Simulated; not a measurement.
# Mn2Sb2, PBE +U: a self-consistent calculation at fixed positions

Program: an electronic-structure code (development build), plane waves with its own PAW datasets. The cell is a known structure type with other elements put in, at an estimated volume. It was generated, and needn't be a real material.

## Input

Lengths are in Å, energies in eV and positions fractional. Keys for the starting density, mixing and convergence are left out.

```yaml
crystal:
  lattice:
    - [5.69131148, 2.84565574, 2.84565574]
    - [2.84565574, 5.69131148, 2.84565574]
    - [2.84565574, 2.84565574, 5.69131148]
  atoms:
    - { symbol: Mn, position: [0.0, 0.0, 0.0], spin: 4.0 }
    - { symbol: Mn, position: [0.5, 0.5, 0.5], spin: 4.0 }
    - { symbol: Sb, position: [0.25, 0.25, 0.25] }
    - { symbol: Sb, position: [0.75, 0.75, 0.75] }
kpoints:
  mp_grid: { grid: [5, 5, 5], shift: [0.0, 0.0, 0.0] }
magnetization:
  spin_polarized: true
scf:
  occupations: { method: fermi_dirac }
hamiltonian:
  pseudopotentials: { kind: paw }
  xc: pbe
  hubbard:
    projectors: all-electron-ortho-atomic
    sites: [{ species: Mn, l: d, u_eff: 5.36 }]
basis:
  ecutwfc: 420
```

## Result

- Free energy: -20762.8695 eV per cell, -5190.7174 eV per atom (its zero depends on the PAW datasets)
- Energy extrapolated to zero smearing: -20762.8361 eV per cell
- Valence electrons: 60
- k-points at the start of the run: 19
- Spin: collinear
- Total spin moment of the cell: about 8.4 μB

Electrons near each atom are the smooth valence density's integral over a sphere (radii in Å: Mn 1.40, Sb 1.40). The spheres may overlap, only waves up to 11 Å⁻¹ are summed, and the values aren't ionic charges. The spin moments are the program's own, from other spheres that don't overlap.

| Atom | Electrons | Spin moment, μB |
|---|---|---|
| Mn 1 | 13.92 | 4.44 |
| Mn 2 | 13.92 | 4.44 |
| Sb 3 | 13.21 | -0.25 |
| Sb 4 | 13.21 | -0.25 |

Long-wave Fourier components of the smooth valence density, as its integral over the cell times exp(-iG·r), in electrons:

| h k l | d, Å | Re | Im |
|---|---|---|---|
| 0 1 1 | 3.286 | 2.51 | 0.00 |
| 1 0 1 | 3.286 | 2.51 | 0.00 |
| 1 1 0 | 3.286 | 2.51 | 0.00 |
| 2 2 2 | 3.286 | 2.49 | 0.00 |
| 1 1 2 | 2.846 | 36.8 | 0.00 |
| 1 2 1 | 2.846 | 36.8 | 0.00 |
| 2 1 1 | 2.846 | 36.8 | 0.00 |
| 1 0 -1 | 2.012 | 26.9 | 0.00 |
| 1 -1 0 | 2.012 | 26.9 | 0.00 |
| 3 3 2 | 2.012 | 26.9 | 0.00 |
| 0 1 -1 | 2.012 | 26.9 | 0.00 |
| 2 3 3 | 2.012 | 26.9 | 0.00 |
| 3 2 3 | 2.012 | 26.9 | 0.00 |
| 1 3 2 | 1.716 | 3.21 | 0.00 |

This state isn't known to be the ground state.
